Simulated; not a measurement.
# Bi2Ba3Cl2O5, r2SCAN: a self-consistent calculation at fixed positions

Program: an electronic-structure code (development build), plane waves with its own PAW datasets. The cell is a known structure type with other elements put in, at an estimated volume. It was generated, and needn't be a real material.

## Input

Lengths are in Å, energies in eV and positions fractional. Keys for the starting density, mixing and convergence are left out.

```yaml
crystal:
  lattice:
    - [0.0, 4.441063, 0.0]
    - [4.441063, 0.0, 0.0]
    - [2.220532, 2.220532, -12.949315]
  atoms:
    - { symbol: Bi, position: [0.5828, 0.5828, 0.8344] }
    - { symbol: Bi, position: [0.4172, 0.4172, 0.1656] }
    - { symbol: Ba, position: [0.0, 0.0, 0.0] }
    - { symbol: Ba, position: [0.1643, 0.1643, 0.6714] }
    - { symbol: Ba, position: [0.8357, 0.8357, 0.3286] }
    - { symbol: Cl, position: [0.7095, 0.7095, 0.581] }
    - { symbol: Cl, position: [0.2905, 0.2905, 0.419] }
    - { symbol: O, position: [0.5, 0.5, 0.0] }
    - { symbol: O, position: [0.5907, 0.0907, 0.8186] }
    - { symbol: O, position: [0.0907, 0.5907, 0.8186] }
    - { symbol: O, position: [0.4093, 0.9093, 0.1814] }
    - { symbol: O, position: [0.9093, 0.4093, 0.1814] }
kpoints:
  mp_grid: { grid: [4, 4, 2], shift: [0.5, 0.5, 0.0] }
magnetization:
  spin_polarized: false
scf:
  occupations: { method: fermi_dirac }
  lower_state_search: "off"
hamiltonian:
  pseudopotentials: { kind: paw }
  xc: r2scan
basis:
  ecutwfc: 500
```

## Result

- Free energy: -47738.7412 eV per cell, -3978.2284 eV per atom (its zero depends on the PAW datasets)
- Energy extrapolated to zero smearing: -47738.7406 eV per cell
- Valence electrons: 104
- k-points at the start of the run: 12
- Spin: not polarised

Electrons near each atom are the smooth valence density's integral over a sphere (radii in Å: Bi 1.40, Ba 1.40, Cl 1.28, O 0.95). The spheres may overlap, only waves up to 11 Å⁻¹ are summed, and the values aren't ionic charges.

| Atom | Electrons |
|---|---|
| Bi 1 | 12.93 |
| Bi 2 | 12.93 |
| Ba 3 | 7.27 |
| Ba 4 | 7.31 |
| Ba 5 | 7.31 |
| Cl 6 | 6.24 |
| Cl 7 | 6.24 |
| O 8 | 5.69 |
| O 9 | 5.67 |
| O 10 | 5.67 |
| O 11 | 5.67 |
| O 12 | 5.67 |

Long-wave Fourier components of the smooth valence density, as its integral over the cell times exp(-iG·r), in electrons:

| h k l | d, Å | Re | Im |
|---|---|---|---|
| 0 0 1 | 12.949 | 19.1 | 0.00 |
| 0 0 2 | 6.475 | -16.2 | 0.00 |
| 0 1 0 | 4.377 | -14.9 | 0.00 |
| 1 0 0 | 4.377 | -14.9 | 0.00 |
| 0 1 1 | 4.377 | -14.9 | 0.00 |
| 1 0 1 | 4.377 | -14.9 | 0.00 |
| 0 0 3 | 4.316 | -20.4 | 0.00 |
| 0 1 2 | 3.949 | -3.84 | 0.00 |
| 0 1 -1 | 3.949 | -3.84 | 0.00 |
| 1 0 2 | 3.949 | -3.84 | 0.00 |
| 1 0 -1 | 3.949 | -3.84 | 0.00 |
| 0 1 3 | 3.372 | 10.1 | 0.00 |
| 0 1 -2 | 3.372 | 10.1 | 0.00 |
| 1 0 3 | 3.372 | 10.1 | 0.00 |

This state isn't known to be the ground state.
